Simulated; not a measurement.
# Rh3LuPbNBe3, a composed functional: a self-consistent calculation at fixed positions

Program: an electronic-structure code (development build), plane waves with its own PAW datasets. The cell is a stack of two films. It was generated, and needn't be a real material.

## Input

Lengths are in Å, energies in eV and positions fractional. Keys for the starting density, mixing and convergence are left out.

```yaml
crystal:
  lattice:
    - [4.008484, -0.090497, -0.008904]
    - [-0.090497, 3.931111, 0.004163]
    - [-0.018907, 0.00884, 8.692584]
  atoms:
    - { symbol: Rh, position: [0.0698, 0.961358, 0.115731] }
    - { symbol: Rh, position: [0.556596, 0.425928, 0.123607] }
    - { symbol: Rh, position: [0.531251, 0.931908, 0.355178] }
    - { symbol: Lu, position: [0.044385, 0.446322, 0.340191] }
    - { symbol: Pb, position: [0.493781, 0.834161, 0.886059] }
    - { symbol: "N", position: [0.984597, 0.342844, 0.630956] }
    - { symbol: Be, position: [0.489687, 0.822174, 0.660126] }
    - { symbol: Be, position: [0.032987, 0.863312, 0.876455] }
    - { symbol: Be, position: [0.513674, 0.333686, 0.889327] }
kpoints:
  mp_grid: { grid: [5, 5, 2], shift: [0.0, 0.5, 0.0] }
magnetization:
  spin_polarized: false
scf:
  occupations: { method: fermi_dirac, width: 0.0112 }
  lower_state_search: "off"
hamiltonian:
  pseudopotentials: { kind: paw }
  xc: { exchange: slater, correlation: lda }
basis:
  ecutwfc: 420
```

## Result

- Free energy: -45557.3101 eV per cell, -5061.9233 eV per atom (its zero depends on the PAW datasets)
- Energy extrapolated to zero smearing: -45557.3090 eV per cell
- Valence electrons: 101
- k-points at the start of the run: 26
- Spin: not polarised

Electrons near each atom are the smooth valence density's integral over a sphere (radii in Å: Rh 1.40, Lu 1.40, Pb 1.40, N 1.02, Be 1.31). The spheres may overlap, only waves up to 11 Å⁻¹ are summed, and the values aren't ionic charges.

| Atom | Electrons |
|---|---|
| Rh 1 | 16.43 |
| Rh 2 | 16.50 |
| Rh 3 | 16.22 |
| Lu 4 | 23.13 |
| Pb 5 | 13.33 |
| N 6 | 4.27 |
| Be 7 | 1.89 |
| Be 8 | 3.13 |
| Be 9 | 3.26 |

Long-wave Fourier components of the smooth valence density, as its integral over the cell times exp(-iG·r), in electrons:

| h k l | d, Å | Re | Im |
|---|---|---|---|
| 0 0 1 | 8.693 | 8.90 | -38.8 |
| 0 0 2 | 4.346 | -9.25 | 11.7 |
| 1 0 0 | 4.005 | -0.56 | -4.10 |
| 0 1 0 | 3.928 | -2.82 | 1.61 |
| 1 0 -1 | 3.644 | -8.38 | 8.80 |
| 1 0 1 | 3.632 | -14.2 | -8.96 |
| 0 1 1 | 3.582 | 2.13 | 13.8 |
| 0 1 -1 | 3.577 | 14.8 | -1.87 |
| 1 0 -2 | 2.952 | -6.68 | 6.05 |
| 1 0 2 | 2.939 | -2.40 | -4.08 |
| 0 1 2 | 2.917 | -4.00 | 1.69 |
| 0 1 -2 | 2.911 | 15.8 | 2.84 |
| 0 0 3 | 2.897 | 11.6 | -13.3 |
| 1 -1 0 | 2.871 | -12.6 | 9.55 |

This state isn't known to be the ground state.
